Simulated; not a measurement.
# SeF4, B3LYP: a self-consistent calculation at fixed positions

Program: an electronic-structure code (development build), plane waves with its own PAW datasets. The system is an isolated atom, molecule or cluster in a periodic box.

## Input

Lengths are in Å, energies in eV and positions fractional. Keys for the starting density, mixing and convergence are left out.

```yaml
crystal:
  lattice:
    - [9.341979, 0.0, 0.0]
    - [0.0, 9.341979, 0.0]
    - [0.0, 0.0, 9.341979]
  atoms:
    - { symbol: Se, position: [0.5, 0.5, 0.5] }
    - { symbol: F, position: [0.610318639, 0.610318639, 0.610318639] }
    - { symbol: F, position: [0.610318639, 0.389681361, 0.389681361] }
    - { symbol: F, position: [0.389681361, 0.610318639, 0.389681361] }
    - { symbol: F, position: [0.389681361, 0.389681361, 0.610318639] }
kpoints:
  mp_grid: { grid: [1, 1, 1], shift: [0, 0, 0] }
magnetization:
  spin_polarized: false
scf:
  occupations: { method: fermi_dirac }
hamiltonian:
  pseudopotentials: { kind: paw }
  xc: b3lyp
basis:
  ecutwfc: 420
```

## Result

- Free energy: -8717.8454 eV per cell, -1743.5691 eV per atom (its zero depends on the PAW datasets)
- Valence electrons: 44
- k-points at the start of the run: 1
- Spin: not polarised

Electrons near each atom are the smooth valence density's integral over a sphere (radii in Å: Se 1.40, F 0.96). The spheres may overlap, only waves up to 11 Å⁻¹ are summed, and the values aren't ionic charges.

| Atom | Electrons |
|---|---|
| Se 1 | 16.22 |
| F 2 | 6.71 |
| F 3 | 6.71 |
| F 4 | 6.71 |
| F 5 | 6.71 |

Long-wave Fourier components of the smooth valence density, as its integral over the cell times exp(-iG·r), in electrons:

| h k l | d, Å | Re | Im |
|---|---|---|---|
| 0 0 1 | 9.342 | -36.0 | 0.00 |
| 0 1 0 | 9.342 | -36.0 | 0.00 |
| 1 0 0 | 9.342 | -36.0 | 0.00 |
| 0 1 1 | 6.606 | 29.9 | 0.00 |
| 0 1 -1 | 6.606 | 29.9 | 0.00 |
| 1 0 1 | 6.606 | 29.9 | 0.00 |
| 1 0 -1 | 6.606 | 29.9 | 0.00 |
| 1 1 0 | 6.606 | 29.9 | 0.00 |
| 1 -1 0 | 6.606 | 29.9 | 0.00 |
| 1 1 1 | 5.394 | -25.2 | -6.92 |
| 1 1 -1 | 5.394 | -25.2 | 6.92 |
| 1 -1 1 | 5.394 | -25.2 | 6.92 |
| 1 -1 -1 | 5.394 | -25.2 | -6.92 |
| 0 0 2 | 4.671 | 17.4 | 0.00 |

This state isn't known to be the ground state.
